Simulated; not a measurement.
# Ni2H2Co2ScSn, PBE: a self-consistent calculation at fixed positions

Program: an electronic-structure code (development build), plane waves with its own PAW datasets. The cell is a stack of two films. It was generated, and needn't be a real material.

## Input

Lengths are in Å, energies in eV and positions fractional. Keys for the starting density, mixing and convergence are left out.

```yaml
crystal:
  lattice:
    - [3.556752, 0.050803, 0.027281]
    - [1.822373, 3.055086, 0.074892]
    - [0.066215, 0.171664, 8.629402]
  atoms:
    - { symbol: Ni, position: [0.493116, 0.864155, 0.022704] }
    - { symbol: Ni, position: [0.83123, 0.26879, 0.19733] }
    - { symbol: H, position: [0.260171, 0.503726, 0.127952] }
    - { symbol: H, position: [0.515322, 0.876589, 0.241276] }
    - { symbol: Co, position: [0.403186, 0.646683, 0.59404] }
    - { symbol: Co, position: [0.156074, 0.26088, 0.899061] }
    - { symbol: Sc, position: [0.815326, 0.975811, 0.725967] }
    - { symbol: Sn, position: [0.210208, 0.239613, 0.429437] }
kpoints:
  mp_grid: { grid: [6, 6, 2], shift: [0.5, 0.5, 0.0] }
magnetization:
  spin_polarized: false
scf:
  occupations: { method: fermi_dirac }
  lower_state_search: "off"
hamiltonian:
  pseudopotentials: { kind: paw }
  xc: pbe
basis:
  ecutwfc: 420
```

## Result

- Free energy: -30115.2406 eV per cell, -3764.4051 eV per atom (its zero depends on the PAW datasets)
- Energy extrapolated to zero smearing: -30115.1188 eV per cell
- Valence electrons: 97
- k-points at the start of the run: 36
- Spin: not polarised

Electrons near each atom are the smooth valence density's integral over a sphere (radii in Å: Ni 1.38, H 0.66, Co 1.39, Sc 1.40, Sn 1.40). The spheres may overlap, only waves up to 11 Å⁻¹ are summed, and the values aren't ionic charges.

| Atom | Electrons |
|---|---|
| Ni 1 | 19.73 |
| Ni 2 | 17.72 |
| H 3 | 0.56 |
| H 4 | 0.61 |
| Co 5 | 17.34 |
| Co 6 | 18.92 |
| Sc 7 | 10.31 |
| Sn 8 | 12.57 |

Long-wave Fourier components of the smooth valence density, as its integral over the cell times exp(-iG·r), in electrons:

| h k l | d, Å | Re | Im |
|---|---|---|---|
| 0 0 1 | 8.623 | 9.84 | 2.82 |
| 0 0 2 | 4.312 | 10.5 | -8.75 |
| 1 1 0 | 3.104 | -2.94 | -25.3 |
| 1 0 0 | 3.029 | -6.43 | -9.16 |
| 0 1 0 | 3.027 | 5.50 | -12.5 |
| 1 1 1 | 2.952 | -27.0 | -16.7 |
| 0 1 1 | 2.892 | -1.24 | -4.10 |
| 1 1 -1 | 2.891 | -6.56 | -9.37 |
| 0 0 3 | 2.874 | -0.36 | 12.7 |
| 1 0 -1 | 2.864 | -11.0 | 10.1 |
| 1 0 1 | 2.851 | 12.5 | 2.81 |
| 0 1 -1 | 2.821 | 24.8 | -6.94 |
| 1 1 2 | 2.560 | -20.6 | -41.9 |
| 0 1 2 | 2.525 | 21.0 | 16.8 |

This state isn't known to be the ground state.
